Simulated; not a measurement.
# F6BrCs, a composed functional: a self-consistent calculation at fixed positions

Program: an electronic-structure code (development build), plane waves with its own PAW datasets. The cell is a crystal's, with a point defect. It was generated, and needn't be a real material.

## Input

Lengths are in Å, energies in eV and positions fractional. Keys for the starting density, mixing and convergence are left out.

```yaml
crystal:
  lattice:
    - [5.193474, -0.004654, -0.030913]
    - [-0.592628, 5.175365, 0.003591]
    - [-0.617876, -0.660084, 5.192694]
  atoms:
    - { symbol: F, position: [0.121981, 0.798029, 0.697184] }
    - { symbol: F, position: [0.700024, 0.094634, 0.801909] }
    - { symbol: Br, position: [0.798031, 0.673684, 0.064542] }
    - { symbol: F, position: [0.893106, 0.216403, 0.282156] }
    - { symbol: F, position: [0.282145, 0.931626, 0.202837] }
    - { symbol: F, position: [0.191676, 0.284156, 0.901203] }
    - { symbol: Cs, position: [0.503751, 0.525393, 0.502883] }
    - { symbol: F, position: [0.990448, 0.994266, 0.011329] }
kpoints:
  mp_grid: { grid: [4, 4, 4], shift: [0.5, 0.0, 0.5] }
magnetization:
  spin_polarized: false
scf:
  occupations: { method: fermi_dirac }
  lower_state_search: "off"
hamiltonian:
  pseudopotentials: { kind: paw }
  xc: { exchange: rpw86, correlation: pbe }
basis:
  ecutwfc: 420
```

## Result

- Free energy: -13419.5746 eV per cell, -1677.4468 eV per atom (its zero depends on the PAW datasets)
- Energy extrapolated to zero smearing: -13419.3545 eV per cell
- Valence electrons: 58
- k-points at the start of the run: 32
- Spin: not polarised

Electrons near each atom are the smooth valence density's integral over a sphere (radii in Å: F 0.96, Br 1.40, Cs 1.40). The spheres may overlap, only waves up to 11 Å⁻¹ are summed, and the values aren't ionic charges.

| Atom | Electrons |
|---|---|
| F 1 | 6.46 |
| F 2 | 6.45 |
| Br 3 | 5.85 |
| F 4 | 6.47 |
| F 5 | 6.46 |
| F 6 | 6.45 |
| Cs 7 | 6.67 |
| F 8 | 6.45 |

Long-wave Fourier components of the smooth valence density, as its integral over the cell times exp(-iG·r), in electrons:

| h k l | d, Å | Re | Im |
|---|---|---|---|
| 0 0 1 | 5.189 | 10.5 | 1.28 |
| 0 1 0 | 5.133 | 11.3 | -1.90 |
| 1 0 0 | 5.110 | 10.5 | -1.55 |
| 1 0 -1 | 3.920 | 8.31 | 0.53 |
| 0 1 -1 | 3.904 | 10.7 | -2.62 |
| 1 -1 0 | 3.883 | 4.22 | 0.23 |
| 0 1 1 | 3.439 | 8.03 | -3.89 |
| 1 0 1 | 3.414 | 9.58 | -1.31 |
| 1 1 0 | 3.407 | 12.4 | -2.57 |
| 1 -1 -1 | 3.122 | 6.96 | 0.14 |
| 1 1 -1 | 3.109 | 9.00 | 1.60 |
| 1 -1 1 | 3.096 | 5.98 | 1.39 |
| 1 1 1 | 2.643 | -18.9 | -1.84 |
| 0 0 2 | 2.595 | -6.80 | 1.72 |

This state isn't known to be the ground state.
